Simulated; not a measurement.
# Sb3, PBE: a self-consistent calculation at fixed positions

Program: an electronic-structure code (development build), plane waves with its own PAW datasets. The cell is a crystal's, with a point defect. It was generated, and needn't be a real material.

## Input

Lengths are in Å, energies in eV and positions fractional. Keys for the starting density, mixing and convergence are left out.

```yaml
crystal:
  lattice:
    - [4.953798, 3.002911, -0.069179]
    - [-1.560164, 2.845118, 0.067911]
    - [-0.107654, 0.061005, 5.169599]
  atoms:
    - { symbol: Sb, position: [0.198599, 0.579664, 0.305062] }
    - { symbol: Sb, position: [0.705442, 0.037705, 0.181327] }
    - { symbol: Sb, position: [0.334736, 0.882667, 0.825438] }
kpoints:
  mp_grid: { grid: [3, 6, 4], shift: [0.0, 0.0, 0.5] }
magnetization:
  spin_polarized: false
scf:
  occupations: { method: fermi_dirac }
  lower_state_search: "off"
hamiltonian:
  pseudopotentials: { kind: paw }
  xc: pbe
basis:
  ecutwfc: 420
```

## Result

- Free energy: -19452.1955 eV per cell, -6484.0652 eV per atom (its zero depends on the PAW datasets)
- Energy extrapolated to zero smearing: -19452.1634 eV per cell
- Valence electrons: 45
- k-points at the start of the run: 36
- Spin: not polarised

Electrons near each atom are the smooth valence density's integral over a sphere (radii in Å: Sb 1.40). The spheres may overlap, only waves up to 11 Å⁻¹ are summed, and the values aren't ionic charges.

| Atom | Electrons |
|---|---|
| Sb 1 | 13.03 |
| Sb 2 | 12.96 |
| Sb 3 | 13.08 |

Long-wave Fourier components of the smooth valence density, as its integral over the cell times exp(-iG·r), in electrons:

| h k l | d, Å | Re | Im |
|---|---|---|---|
| 1 0 0 | 5.786 | -5.93 | -10.7 |
| 0 0 1 | 5.165 | 6.53 | -11.7 |
| 1 0 -1 | 3.903 | -12.8 | 8.78 |
| 1 0 1 | 3.805 | 3.08 | -1.79 |
| 0 1 0 | 3.240 | 7.85 | 8.62 |
| 2 0 0 | 2.893 | -18.3 | -2.23 |
| 1 1 0 | 2.881 | 2.87 | 8.52 |
| 0 1 1 | 2.798 | 5.69 | 5.39 |
| 1 -1 0 | 2.775 | -18.0 | 10.3 |
| 0 1 -1 | 2.694 | 11.2 | -4.44 |
| 0 0 2 | 2.583 | -15.5 | 5.36 |
| 2 0 -1 | 2.552 | 11.7 | -5.36 |
| 1 1 1 | 2.543 | 20.7 | -2.37 |
| 2 0 1 | 2.497 | -15.9 | 11.0 |

This state isn't known to be the ground state.
